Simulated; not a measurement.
# Os2InSb3, PBE: a self-consistent calculation at fixed positions

Program: an electronic-structure code (development build), plane waves with its own PAW datasets. The cell is a crystal's, with a point defect. It was generated, and needn't be a real material.

## Input

Lengths are in Å, energies in eV and positions fractional. Keys for the starting density, mixing and convergence are left out.

```yaml
crystal:
  lattice:
    - [5.983662, -0.011241, -0.03022]
    - [-0.012676, 6.721534, -0.0047]
    - [-0.016308, -0.002249, 3.21639]
  atoms:
    - { symbol: Os, position: [0.96298, 0.986741, 0.988046] }
    - { symbol: Os, position: [0.480205, 0.480229, 0.472154] }
    - { symbol: In, position: [0.143642, 0.352127, 0.998865] }
    - { symbol: Sb, position: [0.810961, 0.621082, 0.988729] }
    - { symbol: Sb, position: [0.6944, 0.129452, 0.520715] }
    - { symbol: Sb, position: [0.325349, 0.861658, 0.44884] }
kpoints:
  mp_grid: { grid: [3, 3, 6], shift: [0.0, 0.5, 0.5] }
magnetization:
  spin_polarized: false
scf:
  occupations: { method: fermi_dirac }
  lower_state_search: "off"
hamiltonian:
  pseudopotentials: { kind: paw }
  xc: pbe
basis:
  ecutwfc: 420
```

## Result

- Free energy: -47818.0631 eV per cell, -7969.6772 eV per atom (its zero depends on the PAW datasets)
- Energy extrapolated to zero smearing: -47817.9907 eV per cell
- Valence electrons: 90
- k-points at the start of the run: 27
- Spin: not polarised

Electrons near each atom are the smooth valence density's integral over a sphere (radii in Å: Os 1.40, In 1.40, Sb 1.40). The spheres may overlap, only waves up to 11 Å⁻¹ are summed, and the values aren't ionic charges.

| Atom | Electrons |
|---|---|
| Os 1 | 15.09 |
| Os 2 | 14.82 |
| In 3 | 11.68 |
| Sb 4 | 13.26 |
| Sb 5 | 13.46 |
| Sb 6 | 13.14 |

Long-wave Fourier components of the smooth valence density, as its integral over the cell times exp(-iG·r), in electrons:

| h k l | d, Å | Re | Im |
|---|---|---|---|
| 0 1 0 | 6.721 | 1.23 | -0.14 |
| 1 0 0 | 5.983 | 1.13 | 5.29 |
| 1 -1 0 | 4.478 | 9.59 | 2.73 |
| 1 1 0 | 4.461 | 12.8 | 1.57 |
| 0 2 0 | 3.361 | 15.8 | 2.28 |
| 0 0 1 | 3.216 | -0.66 | -1.99 |
| 2 0 0 | 2.992 | -3.17 | 6.61 |
| 1 -2 0 | 2.935 | -29.5 | 4.40 |
| 1 2 0 | 2.925 | 28.8 | 3.33 |
| 0 1 -1 | 2.903 | -6.68 | 1.07 |
| 0 1 1 | 2.900 | -2.15 | 2.52 |
| 1 0 -1 | 2.845 | 35.3 | 1.28 |
| 1 0 1 | 2.821 | 26.5 | 7.68 |
| 2 -1 0 | 2.737 | 15.5 | 4.61 |

This state isn't known to be the ground state.
